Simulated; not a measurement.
# Ni2Br5Ir, a composed functional: a self-consistent calculation at fixed positions

Program: an electronic-structure code (development build), plane waves with its own PAW datasets. The cell is a crystal's, with a point defect. It was generated, and needn't be a real material.

## Input

Lengths are in Å, energies in eV and positions fractional. Keys for the starting density, mixing and convergence are left out.

```yaml
crystal:
  lattice:
    - [3.610413, 6.231263, 0.232408]
    - [-3.439408, 6.132534, 0.197623]
    - [0.019741, 0.140901, 4.078189]
  atoms:
    - { symbol: Ni, position: [0.332753, 0.371823, 0.217541] }
    - { symbol: Ni, position: [0.677733, 0.643406, 0.717224] }
    - { symbol: Br, position: [0.374478, 0.890715, 0.319] }
    - { symbol: Br, position: [0.027385, 0.311066, 0.756748] }
    - { symbol: Br, position: [0.707636, 0.343787, 0.235678] }
    - { symbol: Ir, position: [0.6452, 0.061003, 0.752223] }
    - { symbol: Br, position: [0.912047, 0.729846, 0.200592] }
    - { symbol: Br, position: [0.305892, 0.633454, 0.843134] }
kpoints:
  mp_grid: { grid: [3, 3, 5], shift: [0.5, 0.0, 0.0] }
magnetization:
  spin_polarized: false
scf:
  occupations: { method: gaussian, width: 0.0158 }
  lower_state_search: "off"
hamiltonian:
  pseudopotentials: { kind: paw }
  xc: { exchange: slater, correlation: lyp }
basis:
  ecutwfc: 420
```

## Result

- Free energy: -36310.2847 eV per cell, -4538.7856 eV per atom (its zero depends on the PAW datasets)
- Energy extrapolated to zero smearing: -36310.2842 eV per cell
- Valence electrons: 88
- k-points at the start of the run: 23
- Spin: not polarised

Electrons near each atom are the smooth valence density's integral over a sphere (radii in Å: Ni 1.38, Br 1.40, Ir 1.40). The spheres may overlap, only waves up to 11 Å⁻¹ are summed, and the values aren't ionic charges.

| Atom | Electrons |
|---|---|
| Ni 1 | 17.26 |
| Ni 2 | 17.26 |
| Br 3 | 5.93 |
| Br 4 | 5.98 |
| Br 5 | 5.91 |
| Ir 6 | 15.38 |
| Br 7 | 5.90 |
| Br 8 | 6.07 |

Long-wave Fourier components of the smooth valence density, as its integral over the cell times exp(-iG·r), in electrons:

| h k l | d, Å | Re | Im |
|---|---|---|---|
| 1 0 0 | 6.193 | -21.6 | 10.3 |
| 1 1 0 | 6.169 | -12.4 | 9.46 |
| 0 1 0 | 6.049 | -13.4 | -1.08 |
| 0 0 1 | 4.071 | 2.55 | 8.21 |
| 2 1 0 | 3.595 | 14.0 | -11.3 |
| 1 -1 0 | 3.524 | 11.6 | 6.53 |
| 1 1 1 | 3.511 | 17.5 | 3.22 |
| 1 2 0 | 3.511 | 19.6 | 4.49 |
| 1 0 1 | 3.469 | -26.5 | -8.22 |
| 0 1 1 | 3.420 | -16.2 | 4.57 |
| 1 0 -1 | 3.338 | 28.2 | -1.80 |
| 0 1 -1 | 3.336 | 10.7 | -11.2 |
| 1 1 -1 | 3.295 | -13.8 | 13.2 |
| 2 0 0 | 3.096 | -18.4 | -3.80 |

This state isn't known to be the ground state.
